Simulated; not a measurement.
# Ni2TbP2, a composed functional: a self-consistent calculation at fixed positions

Program: an electronic-structure code (development build), plane waves with its own PAW datasets. The cell is strained, with displaced atoms. It was generated, and needn't be a real material.

## Input

Lengths are in Å, energies in eV and positions fractional. Keys for the starting density, mixing and convergence are left out.

```yaml
crystal:
  lattice:
    - [0.036311, 3.785697, 0.039301]
    - [3.80163, 0.036311, 0.052746]
    - [1.855166, 1.863463, -4.501871]
  atoms:
    - { symbol: Ni, position: [0.729709, 0.271258, 0.521232] }
    - { symbol: Ni, position: [0.252559, 0.749854, 0.519448] }
    - { symbol: Tb, position: [0.02507, 0.93928, 0.000342] }
    - { symbol: P, position: [0.353757, 0.350926, 0.272518] }
    - { symbol: P, position: [0.613455, 0.633307, 0.712155] }
kpoints:
  mp_grid: { grid: [5, 5, 4], shift: [0.0, 0.0, 0.5] }
magnetization:
  spin_polarized: false
scf:
  occupations: { method: gaussian, width: 0.0733 }
  lower_state_search: "off"
hamiltonian:
  pseudopotentials: { kind: paw }
  xc:
    exchange: { pbe: { weight: 1.0, kappa: 0.768, mu: 0.1752 } }
    correlation: pbesol
basis:
  ecutwfc: 420
```

## Result

- Free energy: -23052.6368 eV per cell, -4610.5274 eV per atom (its zero depends on the PAW datasets)
- Energy extrapolated to zero smearing: -23052.5750 eV per cell
- Valence electrons: 65
- k-points at the start of the run: 50
- Spin: not polarised

Electrons near each atom are the smooth valence density's integral over a sphere (radii in Å: Ni 1.38, Tb 1.40, P 1.39). The spheres may overlap, only waves up to 11 Å⁻¹ are summed, and the values aren't ionic charges.

| Atom | Electrons |
|---|---|
| Ni 1 | 18.76 |
| Ni 2 | 18.79 |
| Tb 3 | 17.11 |
| P 4 | 5.21 |
| P 5 | 6.03 |

Long-wave Fourier components of the smooth valence density, as the integral over the cell of the density times exp(-iG·r), in electrons:

| h k l | d, Å | Re | Im |
|---|---|---|---|
| 0 0 1 | 4.546 | -17.6 | 3.96 |
| 0 1 0 | 3.541 | 7.14 | 4.91 |
| 1 0 0 | 3.520 | 7.52 | -2.54 |
| 0 1 1 | 3.472 | 11.1 | 4.12 |
| 1 0 1 | 3.469 | 12.0 | -2.65 |
| 1 1 1 | 2.707 | -12.5 | 6.57 |
| 1 -1 0 | 2.657 | -13.6 | -8.36 |
| 0 1 -1 | 2.402 | 12.0 | 3.66 |
| 1 0 -1 | 2.389 | 12.8 | -1.04 |
| 1 1 0 | 2.362 | 32.7 | 1.73 |
| 1 0 2 | 2.342 | 9.26 | -0.87 |
| 0 1 2 | 2.338 | 8.31 | 4.24 |
| 1 -1 1 | 2.299 | 30.5 | -4.83 |
| 1 1 2 | 2.292 | 30.9 | -4.34 |

This state isn't known to be the ground state. Spin polarisation was switched off, and a magnetic state may lie much lower.
